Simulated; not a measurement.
# BaMg2Li2Sb2, a composed functional: a self-consistent calculation at fixed positions

Program: an electronic-structure code (development build), plane waves with its own PAW datasets. The cell is a known structure type with other elements put in, at an estimated volume. It was generated, and needn't be a real material.

## Input

Lengths are in Å, energies in eV and positions fractional. Keys for the starting density, mixing and convergence are left out.

```yaml
crystal:
  lattice:
    - [4.822187, 0.0, 0.0]
    - [-2.411093, 4.176137, 0.0]
    - [0.0, -2.784088, 9.120318]
  atoms:
    - { symbol: Ba, position: [0.0, 0.0, 0.0] }
    - { symbol: Mg, position: [0.86435, 0.7287, 0.59305] }
    - { symbol: Mg, position: [0.13565, 0.2713, 0.40695] }
    - { symbol: Li, position: [0.4296, 0.8592, 0.2888] }
    - { symbol: Li, position: [0.5704, 0.1408, 0.7112] }
    - { symbol: Sb, position: [0.75706, 0.51412, 0.27118] }
    - { symbol: Sb, position: [0.24294, 0.48588, 0.72882] }
kpoints:
  mp_grid: { grid: [4, 5, 2], shift: [0.5, 0.0, 0.5] }
magnetization:
  spin_polarized: false
scf:
  occupations: { method: methfessel_paxton, width: 0.2562 }
  lower_state_search: "off"
hamiltonian:
  pseudopotentials: { kind: paw }
  xc: { exchange: { rpbe: 0.78, pbe: 0.22 }, correlation: pbe }
basis:
  ecutwfc: 420
```

## Result

- Free energy: -23205.7177 eV per cell, -3315.1025 eV per atom (its zero depends on the PAW datasets)
- Energy extrapolated to zero smearing: -23205.7140 eV per cell
- Valence electrons: 66
- k-points at the start of the run: 20
- Spin: not polarised

Electrons near each atom are the smooth valence density's integral over a sphere (radii in Å: Ba 1.40, Mg 1.40, Li 1.40, Sb 1.40). The spheres may overlap, only waves up to 11 Å⁻¹ are summed, and the values aren't ionic charges.

| Atom | Electrons |
|---|---|
| Ba 1 | 7.38 |
| Mg 2 | 8.86 |
| Mg 3 | 8.86 |
| Li 4 | 2.71 |
| Li 5 | 2.71 |
| Sb 6 | 13.18 |
| Sb 7 | 13.18 |

Long-wave Fourier components of the smooth valence density, as its integral over the cell times exp(-iG·r), in electrons:

| h k l | d, Å | Re | Im |
|---|---|---|---|
| 0 0 1 | 9.120 | -12.2 | 0.00 |
| 0 0 2 | 4.560 | -14.2 | 0.00 |
| 1 0 0 | 4.128 | 12.9 | 0.00 |
| 1 -1 0 | 4.128 | 12.9 | 0.00 |
| 0 1 -1 | 4.128 | 12.9 | 0.00 |
| 1 -1 1 | 3.994 | -16.0 | 0.00 |
| 0 1 0 | 3.994 | -15.9 | 0.00 |
| 1 0 -1 | 3.994 | -16.0 | 0.00 |
| 1 0 1 | 3.564 | 9.09 | 0.00 |
| 1 -1 -1 | 3.564 | 9.09 | 0.00 |
| 0 1 -2 | 3.564 | 9.08 | 0.00 |
| 1 0 -2 | 3.320 | 4.15 | 0.00 |
| 1 -1 2 | 3.320 | 4.16 | 0.00 |
| 0 1 1 | 3.320 | 4.16 | 0.00 |

This state isn't known to be the ground state.
